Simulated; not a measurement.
# F6Cs2MnK, RPBE: a self-consistent calculation at fixed positions

Program: an electronic-structure code (development build), plane waves with its own PAW datasets. The cell is strained, with displaced atoms. It was generated, and needn't be a real material.

## Input

Lengths are in Å, energies in eV and positions fractional. Keys for the starting density, mixing and convergence are left out.

```yaml
crystal:
  lattice:
    - [0.170131, 6.167089, 0.028881]
    - [6.13138, 0.170131, -0.062383]
    - [3.196484, 3.14744, -4.44284]
  atoms:
    - { symbol: F, position: [0.20372, 0.226813, 0.563391] }
    - { symbol: F, position: [0.802892, 0.785508, 0.420094] }
    - { symbol: F, position: [0.257037, 0.242146, 0.940869] }
    - { symbol: F, position: [0.218877, 0.794799, 0.998677] }
    - { symbol: F, position: [0.851762, 0.804083, 0.950147] }
    - { symbol: F, position: [0.75597, 0.133622, 0.023957] }
    - { symbol: Cs, position: [0.228366, 0.717521, 0.558886] }
    - { symbol: Cs, position: [0.733484, 0.266757, 0.501734] }
    - { symbol: Mn, position: [0.975066, 0.956781, 0.046983], spin: 4.5 }
    - { symbol: K, position: [0.529348, 0.491731, 0.979829] }
kpoints:
  mp_grid: { grid: [4, 4, 4], shift: [0.0, 0.0, 0.5] }
magnetization:
  spin_polarized: true
scf:
  occupations: { method: fermi_dirac }
hamiltonian:
  pseudopotentials: { kind: paw }
  xc: rpbe
basis:
  ecutwfc: 420
```

## Result

- Free energy: -21675.7013 eV per cell, -2167.5701 eV per atom (its zero depends on the PAW datasets)
- Energy extrapolated to zero smearing: -21675.6983 eV per cell
- Valence electrons: 84
- k-points at the start of the run: 32
- Spin: collinear
- Total spin moment of the cell: about 4.0 μB

Electrons near each atom are the smooth valence density's integral over a sphere (radii in Å: F 0.96, Cs 1.40, Mn 1.40, K 1.40). The spheres may overlap, only waves up to 11 Å⁻¹ are summed, and the values aren't ionic charges. The spin moments are the program's own, from other spheres that don't overlap.

| Atom | Electrons | Spin moment, μB |
|---|---|---|
| F 1 | 6.72 | 0.02 |
| F 2 | 6.88 | 0.09 |
| F 3 | 6.74 | 0.05 |
| F 4 | 6.80 | 0.04 |
| F 5 | 6.84 | 0.10 |
| F 6 | 6.83 | 0.04 |
| Cs 7 | 6.76 | 0.00 |
| Cs 8 | 6.74 | 0.00 |
| Mn 9 | 17.25 | 2.84 |
| K 10 | 7.92 | 0.00 |

Long-wave Fourier components of the smooth valence density, as its integral over the cell times exp(-iG·r), in electrons:

| h k l | d, Å | Re | Im |
|---|---|---|---|
| 0 1 1 | 5.086 | 17.1 | 0.00 |
| 1 0 0 | 5.080 | 15.0 | 1.81 |
| 1 0 1 | 5.032 | 16.0 | -1.33 |
| 0 1 0 | 4.987 | 14.4 | 3.72 |
| 1 1 1 | 4.468 | 21.7 | 6.09 |
| 0 0 1 | 4.425 | 21.2 | 2.07 |
| 1 -1 0 | 4.227 | 23.0 | -4.32 |
| 1 1 2 | 3.156 | 12.9 | -3.02 |
| 1 1 0 | 3.132 | 12.2 | 13.1 |
| 1 -1 -1 | 3.090 | 11.9 | -3.12 |
| 2 0 1 | 3.080 | 13.5 | 1.49 |
| 0 2 1 | 3.062 | 16.0 | -0.15 |
| 1 -1 1 | 3.024 | 12.4 | -2.65 |
| 1 2 2 | 2.684 | 6.83 | 2.53 |

This state isn't known to be the ground state.
